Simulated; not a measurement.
# SrF5OCr, HSE06: a self-consistent calculation at fixed positions

Program: an electronic-structure code (development build), plane waves with its own PAW datasets. The cell is a crystal's, with a point defect. It was generated, and needn't be a real material.

## Input

Lengths are in Å, energies in eV and positions fractional. Keys for the starting density, mixing and convergence are left out.

```yaml
crystal:
  lattice:
    - [3.483592, 1.994354, 2.210897]
    - [-3.464329, 1.973193, 2.199951]
    - [-0.008695, -3.985526, 2.221552]
  atoms:
    - { symbol: Sr, position: [0.508629, 0.485372, 0.500967] }
    - { symbol: F, position: [0.268052, 0.891421, 0.264774] }
    - { symbol: F, position: [0.252555, 0.241504, 0.873087] }
    - { symbol: F, position: [0.870541, 0.27991, 0.263269] }
    - { symbol: F, position: [0.752917, 0.105036, 0.727111] }
    - { symbol: O, position: [0.115295, 0.711329, 0.72051] }
    - { symbol: F, position: [0.740476, 0.733278, 0.087998] }
    - { symbol: Cr, position: [0.988996, 0.995949, 0.995498] }
kpoints:
  mp_grid: { grid: [2, 2, 2], shift: [0, 0, 0] }
magnetization:
  spin_polarized: false
scf:
  occupations: { method: fermi_dirac }
hamiltonian:
  pseudopotentials: { kind: paw }
  xc: hse06
basis:
  ecutwfc: 420
```

## Result

The hybrid ran on the mesh above. Its free energy and density were then corrected to a 4×4×4 mesh, by adding the change that a PBE run showed between the two meshes.

- Free energy: -11532.9076 eV per cell, -1441.6135 eV per atom (its zero depends on the PAW datasets)
- Valence electrons: 65
- k-points at the start of the run: 8
- Spin: not polarised

Electrons near each atom are the smooth valence density's integral over a sphere (radii in Å: Sr 1.40, F 0.96, O 0.95, Cr 1.40). The spheres may overlap, only waves up to 11 Å⁻¹ are summed, and the values aren't ionic charges.

| Atom | Electrons |
|---|---|
| Sr 1 | 8.02 |
| F 2 | 6.78 |
| F 3 | 6.82 |
| F 4 | 6.78 |
| F 5 | 6.84 |
| O 6 | 5.53 |
| F 7 | 6.84 |
| Cr 8 | 16.50 |

Long-wave Fourier components of the smooth valence density, as its integral over the cell times exp(-iG·r), in electrons:

| h k l | d, Å | Re | Im |
|---|---|---|---|
| 1 0 0 | 4.458 | 11.7 | 2.15 |
| 0 0 1 | 4.449 | 11.2 | 0.49 |
| 0 1 0 | 4.433 | 11.6 | -1.25 |
| 1 -1 0 | 3.474 | 10.2 | -0.10 |
| 1 0 -1 | 3.462 | 10.8 | 0.47 |
| 0 1 -1 | 3.444 | 10.0 | 0.62 |
| 1 0 1 | 2.908 | 14.8 | 1.68 |
| 0 1 1 | 2.905 | 16.1 | 2.02 |
| 1 1 0 | 2.892 | 14.0 | -0.94 |
| 1 -1 -1 | 2.741 | 16.7 | -2.50 |
| 1 -1 1 | 2.735 | 11.7 | 3.36 |
| 1 1 -1 | 2.716 | 11.5 | 0.80 |
| 2 0 0 | 2.229 | -7.44 | 2.58 |
| 0 0 2 | 2.224 | -4.23 | -0.05 |

A later search on this cell and these settings reached a state 11 meV per atom lower, so the state above isn't the ground state.
